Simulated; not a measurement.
# O4K4Ag4, a composed functional: a self-consistent calculation at fixed positions

Program: an electronic-structure code (development build), plane waves with its own PAW datasets. The cell is strained, with displaced atoms. It was generated, and needn't be a real material.

## Input

Lengths are in Å, energies in eV and positions fractional. Keys for the starting density, mixing and convergence are left out.

```yaml
crystal:
  lattice:
    - [-0.019625, 0.001124, 5.433294]
    - [4.9132, -4.966977, 2.697817]
    - [4.900153, 4.934306, -2.733437]
  atoms:
    - { symbol: O, position: [0.253586, 0.20196, 0.188448] }
    - { symbol: O, position: [0.557634, 0.195796, 0.817142] }
    - { symbol: O, position: [0.232616, 0.819081, 0.801283] }
    - { symbol: O, position: [0.935303, 0.82599, 0.183508] }
    - { symbol: K, position: [0.744628, 0.190911, 0.179441] }
    - { symbol: K, position: [0.045829, 0.190491, 0.806643] }
    - { symbol: K, position: [0.747392, 0.815608, 0.808689] }
    - { symbol: K, position: [0.434615, 0.822723, 0.184024] }
    - { symbol: Ag, position: [0.400835, 0.213047, 0.493923] }
    - { symbol: Ag, position: [0.390514, 0.505377, 0.794223] }
    - { symbol: Ag, position: [0.095052, 0.801912, 0.492253] }
    - { symbol: Ag, position: [0.101998, 0.510966, 0.201265] }
kpoints:
  mp_grid: { grid: [4, 3, 3], shift: [0.5, 0.5, 0.5] }
magnetization:
  spin_polarized: false
scf:
  occupations: { method: cold, width: 0.1957 }
  lower_state_search: "off"
hamiltonian:
  pseudopotentials: { kind: paw }
  xc: { exchange: slater, correlation: lda }
basis:
  ecutwfc: 420
```

## Result

- Free energy: -38036.9498 eV per cell, -3169.7458 eV per atom (its zero depends on the PAW datasets)
- Energy extrapolated to zero smearing: -38036.9498 eV per cell
- Valence electrons: 136
- k-points at the start of the run: 18
- Spin: not polarised

Electrons near each atom are the smooth valence density's integral over a sphere (radii in Å: O 0.95, K 1.40, Ag 1.40). The spheres may overlap, only waves up to 11 Å⁻¹ are summed, and the values aren't ionic charges.

| Atom | Electrons |
|---|---|
| O 1 | 5.50 |
| O 2 | 5.48 |
| O 3 | 5.49 |
| O 4 | 5.49 |
| K 5 | 7.91 |
| K 6 | 7.89 |
| K 7 | 7.89 |
| K 8 | 7.88 |
| Ag 9 | 18.03 |
| Ag 10 | 18.03 |
| Ag 11 | 18.07 |
| Ag 12 | 18.03 |

Long-wave Fourier components of the smooth valence density, as the integral over the cell of the density times exp(-iG·r), in electrons:

| h k l | d, Å | Re | Im |
|---|---|---|---|
| 0 1 0 | 6.993 | -4.01 | 0.35 |
| 0 0 1 | 6.947 | -3.83 | -0.84 |
| 0 1 -1 | 4.951 | -11.0 | 0.74 |
| 0 1 1 | 4.907 | -10.4 | -0.48 |
| 1 0 -1 | 4.768 | 0.66 | 35.0 |
| 1 0 0 | 4.764 | 1.02 | -35.8 |
| 1 1 -1 | 4.763 | -2.30 | -36.3 |
| 1 1 0 | 4.739 | 1.94 | 39.6 |
| 0 2 0 | 3.497 | -25.5 | 2.20 |
| 0 0 2 | 3.474 | -25.4 | 0.23 |
| 1 -1 0 | 3.441 | 0.33 | -7.88 |
| 1 -1 -1 | 3.434 | 0.07 | 7.88 |
| 1 2 -1 | 3.428 | -2.21 | -7.88 |
| 1 1 -2 | 3.428 | 0.59 | -7.19 |

This state isn't known to be the ground state.
